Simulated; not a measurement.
# Zn2Te2, a composed functional: a self-consistent calculation at fixed positions

Program: an electronic-structure code (development build), plane waves with its own PAW datasets. The cell is disordered. It was generated, and needn't be a real material.

## Input

Lengths are in Å, energies in eV and positions fractional. Keys for the starting density, mixing and convergence are left out.

```yaml
crystal:
  lattice:
    - [4.171482, -0.639777, 0.028996]
    - [-0.185571, 4.663163, 0.719587]
    - [0.072739, 0.417785, 6.155468]
  atoms:
    - { symbol: Zn, position: [0.928923, 0.764283, 0.44705] }
    - { symbol: Zn, position: [0.46045, 0.880444, 0.10637] }
    - { symbol: Te, position: [0.497178, 0.155961, 0.602792] }
    - { symbol: Te, position: [0.892195, 0.488766, 0.950629] }
kpoints:
  mp_grid: { grid: [4, 4, 3], shift: [0.0, 0.0, 0.0] }
magnetization:
  spin_polarized: false
scf:
  occupations: { method: tetrahedron }
  lower_state_search: "off"
hamiltonian:
  pseudopotentials: { kind: paw }
  xc: { exchange: { rpbe: 0.68, rpw86: 0.32 }, correlation: pbe }
basis:
  ecutwfc: 420
```

## Result

- Free energy: -20668.6296 eV per cell, -5167.1574 eV per atom (its zero depends on the PAW datasets)
- Valence electrons: 56
- k-points at the start of the run: 26
- Spin: not polarised

Electrons near each atom are the smooth valence density's integral over a sphere (radii in Å: Zn 1.40, Te 1.40). The spheres may overlap, only waves up to 11 Å⁻¹ are summed, and the values aren't ionic charges.

| Atom | Electrons |
|---|---|
| Zn 1 | 10.83 |
| Zn 2 | 10.83 |
| Te 3 | 13.95 |
| Te 4 | 13.96 |

Long-wave Fourier components of the smooth valence density, as the integral over the cell of the density times exp(-iG·r), in electrons:

| h k l | d, Å | Re | Im |
|---|---|---|---|
| 0 0 1 | 6.013 | 0.39 | 2.27 |
| 0 1 0 | 4.520 | 2.76 | 5.65 |
| 1 0 0 | 4.140 | -3.25 | 8.96 |
| 0 1 1 | 4.079 | 1.68 | -1.21 |
| 1 0 1 | 3.495 | -0.32 | -0.06 |
| 1 -1 0 | 3.399 | -17.3 | -17.9 |
| 1 0 -1 | 3.331 | 3.38 | 1.91 |
| 0 1 -1 | 3.278 | -21.5 | 6.35 |
| 1 -1 -1 | 3.133 | -20.1 | 13.8 |
| 0 0 2 | 3.007 | 18.8 | -6.54 |
| 1 -1 1 | 2.811 | -6.44 | 8.75 |
| 0 1 2 | 2.810 | -10.2 | -10.1 |
| 1 1 0 | 2.795 | -18.6 | 2.00 |
| 1 1 1 | 2.721 | -6.99 | -24.8 |

This state isn't known to be the ground state.
